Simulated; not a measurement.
# Ca2Mg4Sb4, r2SCAN: a self-consistent calculation at fixed positions

Program: an electronic-structure code (development build), plane waves with its own PAW datasets. The cell is strained, with displaced atoms. It was generated, and needn't be a real material.

## Input

Lengths are in Å, energies in eV and positions fractional. Keys for the starting density, mixing and convergence are left out.

```yaml
crystal:
  lattice:
    - [7.234588, 4.123537, -0.006031]
    - [-2.435846, 4.165654, 0.006333]
    - [4.825162, -0.014969, 7.837353]
  atoms:
    - { symbol: Ca, position: [0.000161, 0.974117, 0.999992] }
    - { symbol: Ca, position: [0.497466, 0.513994, 0.016584] }
    - { symbol: Mg, position: [0.323563, 0.332403, 0.651721] }
    - { symbol: Mg, position: [0.870488, 0.808713, 0.632658] }
    - { symbol: Mg, position: [0.135914, 0.227055, 0.38143] }
    - { symbol: Mg, position: [0.669741, 0.690337, 0.334012] }
    - { symbol: Sb, position: [0.020037, 0.568951, 0.233735] }
    - { symbol: Sb, position: [0.550656, 0.139613, 0.237973] }
    - { symbol: Sb, position: [0.448463, 0.87117, 0.75406] }
    - { symbol: Sb, position: [0.971401, 0.360341, 0.76408] }
kpoints:
  mp_grid: { grid: [3, 4, 3], shift: [0.0, 0.0, 0.5] }
magnetization:
  spin_polarized: false
scf:
  occupations: { method: fermi_dirac, width: 0.1425 }
  lower_state_search: "off"
hamiltonian:
  pseudopotentials: { kind: paw }
  xc: r2scan
basis:
  ecutwfc: 500
```

## Result

- Free energy: -37352.9385 eV per cell, -3735.2938 eV per atom (its zero depends on the PAW datasets)
- Energy extrapolated to zero smearing: -37352.9351 eV per cell
- Valence electrons: 120
- k-points at the start of the run: 19
- Spin: not polarised

Electrons near each atom are the smooth valence density's integral over a sphere (radii in Å: Ca 1.40, Mg 1.40, Sb 1.40). The spheres may overlap, only waves up to 11 Å⁻¹ are summed, and the values aren't ionic charges.

| Atom | Electrons |
|---|---|
| Ca 1 | 8.34 |
| Ca 2 | 8.27 |
| Mg 3 | 8.84 |
| Mg 4 | 8.70 |
| Mg 5 | 8.73 |
| Mg 6 | 8.85 |
| Sb 7 | 13.25 |
| Sb 8 | 13.22 |
| Sb 9 | 13.17 |
| Sb 10 | 13.27 |

Long-wave Fourier components of the smooth valence density, as the integral over the cell of the density times exp(-iG·r), in electrons:

| h k l | d, Å | Re | Im |
|---|---|---|---|
| 0 0 1 | 7.843 | -1.39 | -0.71 |
| 1 0 0 | 7.359 | 4.77 | 0.06 |
| 1 0 1 | 7.351 | 5.77 | 3.19 |
| 0 1 0 | 4.615 | -5.55 | -2.81 |
| 0 1 -1 | 4.609 | 2.41 | -3.03 |
| 1 0 -1 | 4.431 | -9.90 | -0.37 |
| 1 0 2 | 4.425 | 1.51 | -0.75 |
| 1 -1 1 | 4.195 | -23.7 | -0.83 |
| 2 0 1 | 4.163 | -19.6 | -0.89 |
| 1 1 0 | 4.155 | -28.3 | -1.33 |
| 0 0 2 | 3.922 | -36.2 | -3.37 |
| 1 -1 0 | 3.704 | 5.34 | 5.17 |
| 1 -1 2 | 3.695 | 31.6 | -4.44 |
| 2 0 0 | 3.680 | 39.2 | 1.03 |

This state isn't known to be the ground state.
